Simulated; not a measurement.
# O3TiBa, a composed functional: a self-consistent calculation at fixed positions

Program: an electronic-structure code (development build), plane waves with its own PAW datasets. The cell matches entry 1542189 of the Crystallography Open Database, at 1.030 times its volume per atom.

## Input

Lengths are in Å, energies in eV and positions fractional. Keys for the starting density, mixing and convergence are left out.

```yaml
crystal:
  lattice:
    - [4.1230951, 0.0, 0.0]
    - [0.0, 4.1230951, 0.0]
    - [0.0, 0.0, 4.1230951]
  atoms:
    - { symbol: O, position: [0.0, 0.0, 0.5] }
    - { symbol: O, position: [0.5, 0.0, 0.0] }
    - { symbol: O, position: [0.0, 0.5, 0.0] }
    - { symbol: Ti, position: [0.5, 0.5, 0.5], spin: 1.0 }
    - { symbol: Ba, position: [0.0, 0.0, 0.0] }
kpoints:
  mp_grid: { grid: [5, 5, 5], shift: [0, 0, 0] }
magnetization:
  spin_polarized: true
scf:
  occupations: { method: fermi_dirac, width: 0.0367 }
hamiltonian:
  pseudopotentials: { kind: paw }
  xc: { exchange: pbe, correlation: pbe, exx: { coeff: 0.146 } }
basis:
  ecutwfc: 420
```

## Result

- Free energy: -10144.4935 eV per cell, -2028.8987 eV per atom (its zero depends on the PAW datasets)
- Energy extrapolated to zero smearing: -10144.4926 eV per cell
- Valence electrons: 40
- k-points at the start of the run: 10
- Spin: collinear
- Total spin moment of the cell: about 2.4 μB

Electrons near each atom are the smooth valence density's integral over a sphere (radii in Å: O 0.95, Ti 1.40, Ba 1.40). The spheres may overlap, only waves up to 11 Å⁻¹ are summed, and the values aren't ionic charges. The spin moments are the program's own, from other spheres that don't overlap.

| Atom | Electrons | Spin moment, μB |
|---|---|---|
| O 1 | 5.73 | 0.08 |
| O 2 | 5.73 | 0.08 |
| O 3 | 5.73 | 0.08 |
| Ti 4 | 10.23 | 1.81 |
| Ba 5 | 8.53 | 0.07 |

Long-wave Fourier components of the smooth valence density, as its integral over the cell times exp(-iG·r), in electrons:

| h k l | d, Å | Re | Im |
|---|---|---|---|
| 0 0 1 | 4.123 | 2.03 | 0.00 |
| 0 1 0 | 4.123 | 2.03 | 0.00 |
| 1 0 0 | 4.123 | 2.03 | 0.00 |
| 0 1 1 | 2.916 | 5.94 | 0.00 |
| 0 1 -1 | 2.916 | 5.94 | 0.00 |
| 1 0 1 | 2.916 | 5.94 | 0.00 |
| 1 0 -1 | 2.916 | 5.94 | 0.00 |
| 1 1 0 | 2.916 | 5.94 | 0.00 |
| 1 -1 0 | 2.916 | 5.94 | 0.00 |
| 1 1 1 | 2.381 | -15.2 | 0.00 |
| 1 1 -1 | 2.381 | -15.2 | 0.00 |
| 1 -1 1 | 2.381 | -15.2 | 0.00 |
| 1 -1 -1 | 2.381 | -15.2 | 0.00 |
| 0 0 2 | 2.062 | 15.9 | 0.00 |

This state isn't known to be the ground state.
